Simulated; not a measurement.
# O3PbTi, r2SCAN0: a self-consistent calculation at fixed positions

Program: an electronic-structure code (development build), plane waves with its own PAW datasets. The cell matches entry 1521255 of the Crystallography Open Database, at 1.000 times its volume per atom.

## Input

Lengths are in Å, energies in eV and positions fractional. Keys for the starting density, mixing and convergence are left out.

```yaml
crystal:
  lattice:
    - [3.9039, 0.0, 0.0]
    - [0.0, 3.9039, 0.0]
    - [0.0, 0.0, 4.1348]
  atoms:
    - { symbol: O, position: [0.5, 0.0, 0.613] }
    - { symbol: O, position: [0.0, 0.5, 0.613] }
    - { symbol: O, position: [0.5, 0.5, 0.1339] }
    - { symbol: Pb, position: [0.0, 0.0, 0.0] }
    - { symbol: Ti, position: [0.5, 0.5, 0.5281] }
kpoints:
  mp_grid: { grid: [3, 3, 3], shift: [0, 0, 0] }
magnetization:
  spin_polarized: false
scf:
  occupations: { method: cold, width: 0.2488 }
hamiltonian:
  pseudopotentials: { kind: paw }
  xc: r2scan0
basis:
  ecutwfc: 500
```

## Result

The hybrid ran on the mesh above. Its free energy and density were then corrected to a 5×5×4 mesh, by adding the change that an r2SCAN run showed between the two meshes.

- Free energy: -16130.3748 eV per cell, -3226.0750 eV per atom (its zero depends on the PAW datasets)
- Valence electrons: 44
- k-points at the start of the run: 6
- Spin: not polarised

Electrons near each atom are the smooth valence density's integral over a sphere (radii in Å: O 0.95, Pb 1.40, Ti 1.40). The spheres may overlap, only waves up to 11 Å⁻¹ are summed, and the values aren't ionic charges.

| Atom | Electrons |
|---|---|
| O 1 | 5.78 |
| O 2 | 5.78 |
| O 3 | 5.87 |
| Pb 4 | 11.79 |
| Ti 5 | 12.42 |

Long-wave Fourier components of the smooth valence density, as its integral over the cell times exp(-iG·r), in electrons:

| h k l | d, Å | Re | Im |
|---|---|---|---|
| 0 0 1 | 4.135 | -3.49 | 4.41 |
| 0 1 0 | 3.904 | -4.30 | 0.00 |
| 1 0 0 | 3.904 | -4.30 | 0.00 |
| 0 1 1 | 2.839 | 10.8 | 2.05 |
| 0 1 -1 | 2.839 | 10.8 | -2.05 |
| 1 0 1 | 2.839 | 10.8 | 2.05 |
| 1 0 -1 | 2.839 | 10.8 | -2.05 |
| 1 1 0 | 2.760 | 9.15 | 0.00 |
| 1 -1 0 | 2.760 | 9.15 | 0.00 |
| 1 1 1 | 2.296 | 7.83 | -6.55 |
| 1 1 -1 | 2.296 | 7.83 | 6.55 |
| 1 -1 1 | 2.296 | 7.83 | -6.55 |
| 1 -1 -1 | 2.296 | 7.83 | 6.55 |
| 0 0 2 | 2.067 | 9.73 | -11.3 |

This state isn't known to be the ground state.
